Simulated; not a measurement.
# La2O2F2, r2SCAN: a self-consistent calculation at fixed positions

Program: an electronic-structure code (development build), plane waves with its own PAW datasets. The cell is a known structure type with other elements put in, at an estimated volume, with no exact symmetry. It was generated, and needn't be a real material.

## Input

Lengths are in Å, energies in eV and positions fractional. Keys for the starting density, mixing and convergence are left out.

```yaml
crystal:
  lattice:
    - [4.15057646, -0.08282887, 0.04540433]
    - [-2.14702026, 3.31533788, -0.05329364]
    - [-2.02368508, 1.0739719, 6.89396776]
  atoms:
    - { symbol: La, position: [0.238032, 0.694166, 0.737953] }
    - { symbol: La, position: [0.728031, 0.18457, 0.290095] }
    - { symbol: O, position: [0.460419, 0.724753, 0.113956] }
    - { symbol: O, position: [0.646133, 0.387113, 0.880084] }
    - { symbol: F, position: [0.083178, 0.800918, 0.350159] }
    - { symbol: F, position: [0.890479, 0.110668, 0.64465] }
kpoints:
  mp_grid: { grid: [5, 6, 3], shift: [0.0, 0.5, 0.0] }
magnetization:
  spin_polarized: false
scf:
  occupations: { method: fermi_dirac }
  lower_state_search: "off"
hamiltonian:
  pseudopotentials: { kind: paw }
  xc: r2scan
basis:
  ecutwfc: 500
```

## Result

- Free energy: -15294.9448 eV per cell, -2549.1575 eV per atom (its zero depends on the PAW datasets)
- Energy extrapolated to zero smearing: -15294.9448 eV per cell
- Valence electrons: 48
- k-points at the start of the run: 45
- Spin: not polarised

Electrons near each atom are the smooth valence density's integral over a sphere (radii in Å: La 1.40, O 0.95, F 0.96). The spheres may overlap, only waves up to 11 Å⁻¹ are summed, and the values aren't ionic charges.

| Atom | Electrons |
|---|---|
| La 1 | 8.31 |
| La 2 | 8.49 |
| O 3 | 5.67 |
| O 4 | 5.62 |
| F 5 | 6.85 |
| F 6 | 6.85 |

Long-wave Fourier components of the smooth valence density, as its integral over the cell times exp(-iG·r), in electrons:

| h k l | d, Å | Re | Im |
|---|---|---|---|
| 0 0 1 | 6.925 | -2.03 | 0.28 |
| 1 -1 -1 | 3.503 | 3.63 | -2.35 |
| 0 0 2 | 3.462 | -11.7 | 1.62 |
| 1 -1 0 | 3.406 | -10.3 | 2.66 |
| 1 0 0 | 3.397 | 1.43 | 3.55 |
| 1 0 -1 | 3.256 | -11.6 | -0.97 |
| 0 1 0 | 3.240 | 2.01 | 3.52 |
| 0 1 1 | 3.105 | -2.71 | -2.11 |
| 1 -1 -2 | 2.905 | -11.9 | 1.84 |
| 1 0 1 | 2.879 | -11.1 | 1.85 |
| 0 1 -1 | 2.790 | -11.7 | 3.47 |
| 1 -1 1 | 2.746 | -1.55 | 1.23 |
| 1 0 -2 | 2.638 | -1.82 | -1.17 |
| 0 1 2 | 2.549 | -0.85 | -4.57 |

This state isn't known to be the ground state.
